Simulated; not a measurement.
# RbF6PdCs2, a composed functional: a self-consistent calculation at fixed positions

Program: an electronic-structure code (development build), plane waves with its own PAW datasets. The cell is a known structure type with other elements put in, at an estimated volume. It was generated, and needn't be a real material.

## Input

Lengths are in Å, energies in eV and positions fractional. Keys for the starting density, mixing and convergence are left out.

```yaml
crystal:
  lattice:
    - [0.0, 4.75563, 4.75563]
    - [4.75563, 0.0, 4.75563]
    - [4.75563, 4.75563, 0.0]
  atoms:
    - { symbol: Rb, position: [0.5, 0.5, 0.5] }
    - { symbol: F, position: [0.77, 0.23, 0.23] }
    - { symbol: F, position: [0.23, 0.77, 0.23] }
    - { symbol: F, position: [0.23, 0.77, 0.77] }
    - { symbol: F, position: [0.77, 0.23, 0.77] }
    - { symbol: F, position: [0.23, 0.23, 0.77] }
    - { symbol: F, position: [0.77, 0.77, 0.23] }
    - { symbol: Pd, position: [0.0, 0.0, 0.0] }
    - { symbol: Cs, position: [0.25, 0.25, 0.25] }
    - { symbol: Cs, position: [0.75, 0.75, 0.75] }
kpoints:
  mp_grid: { grid: [2, 2, 2], shift: [0, 0, 0] }
magnetization:
  spin_polarized: false
scf:
  occupations: { method: fermi_dirac }
hamiltonian:
  pseudopotentials: { kind: paw }
  xc:
    exchange: pbe
    correlation: pbe
    exx: { coeff: 0.335, omega: 0.24 }
basis:
  ecutwfc: 420
```

## Result

The hybrid ran on the mesh above. Its free energy and density were then corrected to a 4×4×4 mesh, by adding the change that a PBE run showed between the two meshes.

- Free energy: -26453.7170 eV per cell, -2645.3717 eV per atom (its zero depends on the PAW datasets)
- Valence electrons: 87
- k-points at the start of the run: 3
- Spin: not polarised

Electrons near each atom are the smooth valence density's integral over a sphere (radii in Å: Rb 1.40, F 0.96, Pd 1.40, Cs 1.40). The spheres may overlap, only waves up to 11 Å⁻¹ are summed, and the values aren't ionic charges.

| Atom | Electrons |
|---|---|
| Rb 1 | 7.54 |
| F 2 | 6.68 |
| F 3 | 6.68 |
| F 4 | 6.68 |
| F 5 | 6.68 |
| F 6 | 6.68 |
| F 7 | 6.68 |
| Pd 8 | 16.72 |
| Cs 9 | 6.69 |
| Cs 10 | 6.69 |

Long-wave Fourier components of the smooth valence density, as its integral over the cell times exp(-iG·r), in electrons:

| h k l | d, Å | Re | Im |
|---|---|---|---|
| 0 0 1 | 5.491 | 13.4 | 0.00 |
| 0 1 0 | 5.491 | 13.4 | 0.00 |
| 1 0 0 | 5.491 | 13.4 | 0.00 |
| 1 1 1 | 5.491 | 13.4 | 0.00 |
| 0 1 1 | 4.756 | 23.2 | 0.00 |
| 1 0 1 | 4.756 | 23.2 | 0.00 |
| 1 1 0 | 4.756 | 23.2 | 0.00 |
| 0 1 -1 | 3.363 | 13.5 | 0.00 |
| 1 0 -1 | 3.363 | 13.5 | 0.00 |
| 1 1 2 | 3.363 | 13.5 | 0.00 |
| 1 -1 0 | 3.363 | 13.5 | 0.00 |
| 1 2 1 | 3.363 | 13.5 | 0.00 |
| 2 1 1 | 3.363 | 13.5 | 0.00 |
| 0 1 2 | 2.868 | 5.75 | 0.00 |

This state isn't known to be the ground state.
